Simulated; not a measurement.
# B2Sn2Nb2, PBE0: a self-consistent calculation at fixed positions

Program: an electronic-structure code (development build), plane waves with its own PAW datasets. The cell is a known structure type with other elements put in, at an estimated volume. It was generated, and needn't be a real material.

## Input

Lengths are in Å, energies in eV and positions fractional. Keys for the starting density, mixing and convergence are left out.

```yaml
crystal:
  lattice:
    - [3.751739, 0.0, 0.0]
    - [1.87587, -7.720455, 0.0]
    - [0.0, 0.0, -3.576092]
  atoms:
    - { symbol: B, position: [0.293, 0.414, 0.75] }
    - { symbol: B, position: [0.707, 0.586, 0.25] }
    - { symbol: Sn, position: [0.46, 0.08, 0.75] }
    - { symbol: Sn, position: [0.54, 0.92, 0.25] }
    - { symbol: Nb, position: [0.099, 0.802, 0.75] }
    - { symbol: Nb, position: [0.901, 0.198, 0.25] }
kpoints:
  mp_grid: { grid: [3, 2, 3], shift: [0, 0, 0] }
magnetization:
  spin_polarized: false
scf:
  occupations: { method: gaussian, width: 0.1627 }
hamiltonian:
  pseudopotentials: { kind: paw }
  xc: pbe0
basis:
  ecutwfc: 420
```

## Result

The hybrid ran on the mesh above. Its free energy and density were then corrected to a 5×3×5 mesh, by adding the change that a PBE run showed between the two meshes.

- Free energy: -21460.0797 eV per cell, -3576.6800 eV per atom (its zero depends on the PAW datasets)
- Valence electrons: 60
- k-points at the start of the run: 8
- Spin: not polarised

Electrons near each atom are the smooth valence density's integral over a sphere (radii in Å: B 1.15, Sn 1.40, Nb 1.40). The spheres may overlap, only waves up to 11 Å⁻¹ are summed, and the values aren't ionic charges.

| Atom | Electrons |
|---|---|
| B 1 | 2.01 |
| B 2 | 2.01 |
| Sn 3 | 13.50 |
| Sn 4 | 13.50 |
| Nb 5 | 11.35 |
| Nb 6 | 11.35 |

Long-wave Fourier components of the smooth valence density, as its integral over the cell times exp(-iG·r), in electrons:

| h k l | d, Å | Re | Im |
|---|---|---|---|
| 0 1 0 | 7.721 | 25.1 | 0.00 |
| 0 2 0 | 3.860 | -1.25 | 0.00 |
| 1 1 0 | 3.646 | -5.87 | 0.00 |
| 1 0 0 | 3.646 | -5.88 | 0.00 |
| 0 1 1 | 3.245 | -4.06 | 0.00 |
| 0 1 -1 | 3.245 | 4.06 | 0.00 |
| 1 2 0 | 3.032 | -14.1 | 0.00 |
| 1 -1 0 | 3.032 | -14.1 | 0.00 |
| 0 2 1 | 2.623 | 3.52 | 0.00 |
| 0 2 -1 | 2.623 | -3.52 | 0.00 |
| 0 3 0 | 2.574 | -8.35 | 0.00 |
| 1 0 1 | 2.553 | 11.3 | 0.00 |
| 1 0 -1 | 2.553 | -11.3 | 0.00 |
| 1 1 1 | 2.553 | -11.3 | 0.00 |

This state isn't known to be the ground state.
